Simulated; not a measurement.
# Co2Sb2S2, PBE with spin-orbit coupling: a self-consistent calculation at fixed positions

Program: an electronic-structure code (development build), plane waves with its own PAW datasets. The cell is a known structure type with other elements put in, at an estimated volume. It was generated, and needn't be a real material.

## Input

Lengths are in Å, energies in eV and positions fractional. Keys for the starting density, mixing and convergence are left out.

```yaml
crystal:
  lattice:
    - [4.89303612, 0.0, 0.0]
    - [0.0, 5.88088083, 0.0]
    - [-0.01250296, 0.0, 3.58078718]
  atoms:
    - { symbol: Co, position: [0.24824, 0.0, 0.2448], spin: 3, spin_axis: [-0.00349, 0.0, 0.99999] }
    - { symbol: Co, position: [0.75176, 0.5, 0.7552], spin: 3, spin_axis: [-0.00349, 0.0, 0.99999] }
    - { symbol: Sb, position: [0.04766, 0.37149, 0.25547] }
    - { symbol: Sb, position: [0.95234, 0.87149, 0.74453] }
    - { symbol: S, position: [0.44104, 0.62236, 0.24239] }
    - { symbol: S, position: [0.55896, 0.12236, 0.75761] }
kpoints:
  mp_grid: { grid: [4, 3, 5], shift: [0.0, 0.5, 0.0] }
magnetization:
  noncollinear: true
  spin_orbit: true
scf:
  occupations: { method: fermi_dirac }
hamiltonian:
  pseudopotentials: { kind: paw_fr }
  xc: pbe
basis:
  ecutwfc: 420
```

## Result

- Free energy: -25032.2800 eV per cell, -4172.0467 eV per atom (its zero depends on the PAW datasets)
- Energy extrapolated to zero smearing: -25032.2662 eV per cell
- Valence electrons: 76
- k-points at the start of the run: 40
- Spin: spinor wavefunctions, with every site's spin moment under 0.01 μB

Electrons near each atom are the smooth valence density's integral over a sphere (radii in Å: Co 1.39, Sb 1.40, S 1.32). The spheres may overlap, only waves up to 11 Å⁻¹ are summed, and the values aren't ionic charges.

| Atom | Electrons |
|---|---|
| Co 1 | 17.10 |
| Co 2 | 17.10 |
| Sb 3 | 13.35 |
| Sb 4 | 13.35 |
| S 5 | 5.40 |
| S 6 | 5.40 |

Long-wave Fourier components of the smooth valence density, as its integral over the cell times exp(-iG·r), in electrons:

| h k l | d, Å | Re | Im |
|---|---|---|---|
| 1 0 0 | 4.893 | 15.0 | 0.00 |
| 1 1 0 | 3.761 | -2.67 | -21.8 |
| 1 -1 0 | 3.761 | 2.67 | -21.8 |
| 0 0 1 | 3.581 | 0.53 | 0.00 |
| 0 1 1 | 3.058 | -9.31 | -9.27 |
| 0 1 -1 | 3.058 | 9.31 | 9.27 |
| 0 2 0 | 2.940 | 24.4 | 12.3 |
| 1 0 -1 | 2.894 | 30.9 | 0.00 |
| 1 0 1 | 2.885 | -32.3 | 0.00 |
| 1 1 -1 | 2.597 | 13.4 | -8.11 |
| 1 -1 -1 | 2.597 | -13.4 | -8.11 |
| 1 1 1 | 2.590 | -13.0 | 6.46 |
| 1 -1 1 | 2.590 | 13.0 | 6.46 |
| 1 2 0 | 2.520 | -0.36 | 17.8 |

This state isn't known to be the ground state.
